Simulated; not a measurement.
# Ni2Cl4, PBE +U: a self-consistent calculation at fixed positions

Program: an electronic-structure code (development build), plane waves with its own PAW datasets. The cell is a known structure type with other elements put in, at an estimated volume. It was generated, and needn't be a real material.

## Input

Lengths are in Å, energies in eV and positions fractional. Keys for the starting density, mixing and convergence are left out.

```yaml
crystal:
  lattice:
    - [5.77544575, 0.0, 0.0]
    - [0.0, 5.77544575, 0.0]
    - [0.0, 0.0, 3.79649895]
  atoms:
    - { symbol: Ni, position: [0.0, 0.0, 0.0], spin: 2.0 }
    - { symbol: Ni, position: [0.5, 0.5, 0.5], spin: 2.0 }
    - { symbol: Cl, position: [0.304, 0.304, 0.0] }
    - { symbol: Cl, position: [0.696, 0.696, 0.0] }
    - { symbol: Cl, position: [0.804, 0.196, 0.5] }
    - { symbol: Cl, position: [0.196, 0.804, 0.5] }
kpoints:
  mp_grid: { grid: [3, 3, 5], shift: [0.5, 0.5, 0.5] }
magnetization:
  spin_polarized: true
scf:
  occupations: { method: fermi_dirac }
  lower_state_search: full
hamiltonian:
  pseudopotentials: { kind: paw }
  xc: pbe
  hubbard:
    projectors: all-electron-ortho-atomic
    sites: [{ species: Ni, l: d, u_eff: 6.79 }]
basis:
  ecutwfc: 420
```

## Result

- Free energy: -15998.1806 eV per cell, -2666.3634 eV per atom (its zero depends on the PAW datasets)
- Energy extrapolated to zero smearing: -15998.1806 eV per cell
- Valence electrons: 64
- k-points at the start of the run: 23 (the crystal's symmetry wasn't imposed)
- Spin: collinear
- Total spin moment of the cell: about 0.0 μB

Electrons near each atom are the smooth valence density's integral over a sphere (radii in Å: Ni 1.38, Cl 1.28). The spheres may overlap, only waves up to 11 Å⁻¹ are summed, and the values aren't ionic charges. The spin moments are the program's own, from other spheres that don't overlap.

| Atom | Electrons | Spin moment, μB |
|---|---|---|
| Ni 1 | 16.94 | -1.74 |
| Ni 2 | 16.94 | 1.74 |
| Cl 3 | 6.24 | 0.03 |
| Cl 4 | 6.24 | 0.03 |
| Cl 5 | 6.24 | -0.03 |
| Cl 6 | 6.24 | -0.03 |

Long-wave Fourier components of the smooth valence density, as its integral over the cell times exp(-iG·r), in electrons:

| h k l | d, Å | Re | Im |
|---|---|---|---|
| 1 1 0 | 4.084 | 32.0 | 0.00 |
| 1 -1 0 | 4.084 | 32.0 | 0.00 |
| 0 1 1 | 3.172 | 22.3 | 0.00 |
| 0 1 -1 | 3.172 | 22.3 | 0.00 |
| 1 0 1 | 3.172 | 22.3 | 0.00 |
| 1 0 -1 | 3.172 | 22.3 | 0.00 |
| 0 2 0 | 2.888 | 16.1 | 0.00 |
| 2 0 0 | 2.888 | 16.1 | 0.00 |
| 1 1 1 | 2.781 | -11.1 | 0.00 |
| 1 1 -1 | 2.781 | -11.1 | 0.00 |
| 1 -1 1 | 2.781 | 11.1 | 0.00 |
| 1 -1 -1 | 2.781 | 11.1 | 0.00 |
| 1 2 0 | 2.583 | 6.50 | 0.00 |
| 1 -2 0 | 2.583 | -6.50 | 0.00 |

This state isn't known to be the ground state.
